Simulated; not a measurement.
# W2B4, PBE: a self-consistent calculation at fixed positions

Program: an electronic-structure code (development build), plane waves with its own PAW datasets. The cell is strained, with displaced atoms. It was generated, and needn't be a real material.

## Input

Lengths are in Å, energies in eV and positions fractional. Keys for the starting density, mixing and convergence are left out.

```yaml
crystal:
  lattice:
    - [4.410997, 2.54796, 0.011168]
    - [-1.464285, 2.537485, 0.000559]
    - [0.005357, 0.003745, 2.975745]
  atoms:
    - { symbol: W, position: [0.024601, 0.000563, 0.93079] }
    - { symbol: W, position: [0.505771, 0.538466, 0.993687] }
    - { symbol: B, position: [0.1627, 0.500626, 0.495921] }
    - { symbol: B, position: [0.663323, 0.002657, 0.517791] }
    - { symbol: B, position: [0.34192, 0.038798, 0.479671] }
    - { symbol: B, position: [0.839142, 0.446965, 0.481241] }
kpoints:
  mp_grid: { grid: [4, 6, 6], shift: [0.0, 0.0, 0.0] }
magnetization:
  spin_polarized: false
scf:
  occupations: { method: fermi_dirac }
  lower_state_search: "off"
hamiltonian:
  pseudopotentials: { kind: paw }
  xc: pbe
basis:
  ecutwfc: 420
```

## Result

- Free energy: -21390.7820 eV per cell, -3565.1303 eV per atom (its zero depends on the PAW datasets)
- Energy extrapolated to zero smearing: -21390.7475 eV per cell
- Valence electrons: 40
- k-points at the start of the run: 76
- Spin: not polarised

Electrons near each atom are the smooth valence density's integral over a sphere (radii in Å: W 1.40, B 1.15). The spheres may overlap, only waves up to 11 Å⁻¹ are summed, and the values aren't ionic charges.

| Atom | Electrons |
|---|---|
| W 1 | 13.66 |
| W 2 | 13.55 |
| B 3 | 4.21 |
| B 4 | 4.12 |
| B 5 | 4.19 |
| B 6 | 4.07 |

Long-wave Fourier components of the smooth valence density, as its integral over the cell times exp(-iG·r), in electrons:

| h k l | d, Å | Re | Im |
|---|---|---|---|
| 1 0 0 | 5.094 | -0.15 | -1.28 |
| 0 0 1 | 2.976 | 8.28 | 3.24 |
| 0 1 0 | 2.930 | 0.28 | 0.84 |
| 1 0 1 | 2.574 | -0.38 | 1.65 |
| 1 0 -1 | 2.564 | -0.90 | -2.94 |
| 2 0 0 | 2.547 | 9.73 | -2.27 |
| 1 1 0 | 2.540 | 9.44 | -2.56 |
| 1 -1 0 | 2.539 | 9.31 | 0.49 |
| 0 1 1 | 2.088 | -0.38 | 3.25 |
| 0 1 -1 | 2.087 | -0.23 | -0.28 |
| 2 0 1 | 1.939 | 8.39 | 0.37 |
| 1 1 1 | 1.934 | 7.92 | 0.14 |
| 1 -1 1 | 1.933 | 8.02 | 1.85 |
| 2 0 -1 | 1.931 | 6.96 | -2.87 |

This state isn't known to be the ground state.
